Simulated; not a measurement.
# Br6C2H2, a composed functional: a self-consistent calculation at fixed positions

Program: an electronic-structure code (development build), plane waves with its own PAW datasets. The cell is strained, with displaced atoms. It was generated, and needn't be a real material.

## Input

Lengths are in Å, energies in eV and positions fractional. Keys for the starting density, mixing and convergence are left out.

```yaml
crystal:
  lattice:
    - [3.208368, 5.451649, -0.083566]
    - [-3.158895, 5.423086, -0.087106]
    - [0.004078, -0.113532, 7.188182]
  atoms:
    - { symbol: Br, position: [0.711102, 0.934006, 0.986895] }
    - { symbol: Br, position: [0.064669, 0.625224, 0.513358] }
    - { symbol: Br, position: [0.353599, 0.699248, 0.994023] }
    - { symbol: Br, position: [0.305649, 0.05079, 0.499901] }
    - { symbol: Br, position: [0.955615, 0.359785, 0.01071] }
    - { symbol: Br, position: [0.652576, 0.300267, 0.513795] }
    - { symbol: C, position: [0.672798, 0.664208, 0.078084] }
    - { symbol: C, position: [0.318583, 0.342962, 0.585478] }
    - { symbol: H, position: [0.667226, 0.659631, 0.236949] }
    - { symbol: H, position: [0.348057, 0.33981, 0.734781] }
kpoints:
  mp_grid: { grid: [3, 4, 3], shift: [0.0, 0.0, 0.0] }
magnetization:
  spin_polarized: false
scf:
  occupations: { method: fermi_dirac }
  lower_state_search: "off"
hamiltonian:
  pseudopotentials: { kind: paw }
  xc:
    exchange: { pbe: { weight: 1.0, kappa: 0.969, mu: 0.1364 } }
    correlation: lyp
basis:
  ecutwfc: 420
```

## Result

- Free energy: -16951.9541 eV per cell, -1695.1954 eV per atom (its zero depends on the PAW datasets)
- Energy extrapolated to zero smearing: -16951.9541 eV per cell
- Valence electrons: 52
- k-points at the start of the run: 19
- Spin: not polarised

Electrons near each atom are the smooth valence density's integral over a sphere (radii in Å: Br 1.40, C 1.06, H 0.66). The spheres may overlap, only waves up to 11 Å⁻¹ are summed, and the values aren't ionic charges.

| Atom | Electrons |
|---|---|
| Br 1 | 6.13 |
| Br 2 | 6.33 |
| Br 3 | 6.09 |
| Br 4 | 6.13 |
| Br 5 | 6.16 |
| Br 6 | 6.05 |
| C 7 | 3.93 |
| C 8 | 4.10 |
| H 9 | 0.80 |
| H 10 | 0.88 |

Long-wave Fourier components of the smooth valence density, as its integral over the cell times exp(-iG·r), in electrons:

| h k l | d, Å | Re | Im |
|---|---|---|---|
| 0 0 1 | 7.186 | 0.08 | 1.47 |
| 1 0 0 | 5.516 | -3.23 | -0.37 |
| 0 1 0 | 5.472 | -4.91 | 0.14 |
| 1 1 0 | 5.435 | -4.58 | -0.08 |
| 1 0 -1 | 4.407 | -3.10 | 9.51 |
| 1 1 -1 | 4.402 | 4.58 | -8.79 |
| 0 1 -1 | 4.390 | -3.02 | 9.72 |
| 1 0 1 | 4.344 | 3.90 | 8.58 |
| 0 1 1 | 4.318 | 3.34 | 9.53 |
| 1 1 1 | 4.271 | -4.83 | -8.07 |
| 0 0 2 | 3.593 | 22.9 | -5.82 |
| 1 -1 0 | 3.183 | -2.85 | 0.83 |
| 2 1 0 | 3.162 | -3.03 | 0.43 |
| 1 2 0 | 3.137 | -2.03 | -0.49 |

This state isn't known to be the ground state.
